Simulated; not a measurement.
# Sb4Pr2Ni4, PBE: a self-consistent calculation at fixed positions

Program: an electronic-structure code (development build), plane waves with its own PAW datasets. The cell is strained, with displaced atoms. It was generated, and needn't be a real material.

## Input

Lengths are in Å, energies in eV and positions fractional. Keys for the starting density, mixing and convergence are left out.

```yaml
crystal:
  lattice:
    - [-2.13086, 2.158213, 4.979546]
    - [4.41614, 0.060104, 0.041587]
    - [2.251067, 6.5581, -4.963343]
  atoms:
    - { symbol: Sb, position: [0.074938, 0.387196, 0.303247] }
    - { symbol: Sb, position: [0.580364, 0.378799, 0.831678] }
    - { symbol: Sb, position: [0.477466, 0.632486, 0.194872] }
    - { symbol: Sb, position: [0.947791, 0.624238, 0.698267] }
    - { symbol: Pr, position: [0.949284, 0.977459, 0.009032] }
    - { symbol: Pr, position: [0.466929, 0.997846, 0.503347] }
    - { symbol: Ni, position: [0.141487, 0.339074, 0.65901] }
    - { symbol: Ni, position: [0.673787, 0.277438, 0.08013] }
    - { symbol: Ni, position: [0.368301, 0.744941, 0.878788] }
    - { symbol: Ni, position: [0.922337, 0.728273, 0.388965] }
kpoints:
  mp_grid: { grid: [4, 5, 3], shift: [0.0, 0.0, 0.5] }
magnetization:
  spin_polarized: false
scf:
  occupations: { method: fermi_dirac }
  lower_state_search: "off"
hamiltonian:
  pseudopotentials: { kind: paw }
  xc: pbe
basis:
  ecutwfc: 420
```

## Result

- Free energy: -63165.8599 eV per cell, -6316.5860 eV per atom (its zero depends on the PAW datasets)
- Energy extrapolated to zero smearing: -63165.3998 eV per cell
- Valence electrons: 158
- k-points at the start of the run: 31
- Spin: not polarised

Electrons near each atom are the smooth valence density's integral over a sphere (radii in Å: Sb 1.40, Pr 1.40, Ni 1.38). The spheres may overlap, only waves up to 11 Å⁻¹ are summed, and the values aren't ionic charges.

| Atom | Electrons |
|---|---|
| Sb 1 | 13.47 |
| Sb 2 | 14.01 |
| Sb 3 | 13.39 |
| Sb 4 | 13.74 |
| Pr 5 | 10.54 |
| Pr 6 | 10.42 |
| Ni 7 | 18.03 |
| Ni 8 | 18.44 |
| Ni 9 | 17.86 |
| Ni 10 | 17.87 |

Long-wave Fourier components of the smooth valence density, as the integral over the cell of the density times exp(-iG·r), in electrons:

| h k l | d, Å | Re | Im |
|---|---|---|---|
| 0 0 1 | 7.978 | 7.55 | 5.70 |
| 1 0 0 | 5.300 | 5.60 | 1.09 |
| 1 0 -1 | 4.996 | -44.7 | 15.2 |
| 0 1 0 | 4.066 | -29.1 | 4.80 |
| 1 -1 -1 | 4.010 | -6.35 | 8.60 |
| 1 0 1 | 3.999 | -13.9 | 8.91 |
| 0 0 2 | 3.989 | -10.3 | 4.81 |
| 0 1 1 | 3.919 | 5.11 | -11.1 |
| 1 -1 0 | 3.812 | -12.3 | 0.37 |
| 1 0 -2 | 3.628 | -13.0 | 14.6 |
| 1 -1 -2 | 3.390 | -17.8 | -12.8 |
| 0 1 -1 | 3.385 | -0.84 | -2.42 |
| 0 1 2 | 3.144 | -0.26 | 2.55 |
| 1 -1 1 | 3.059 | -6.08 | -1.46 |

This state isn't known to be the ground state. Spin polarisation was switched off, and a magnetic state may lie much lower.
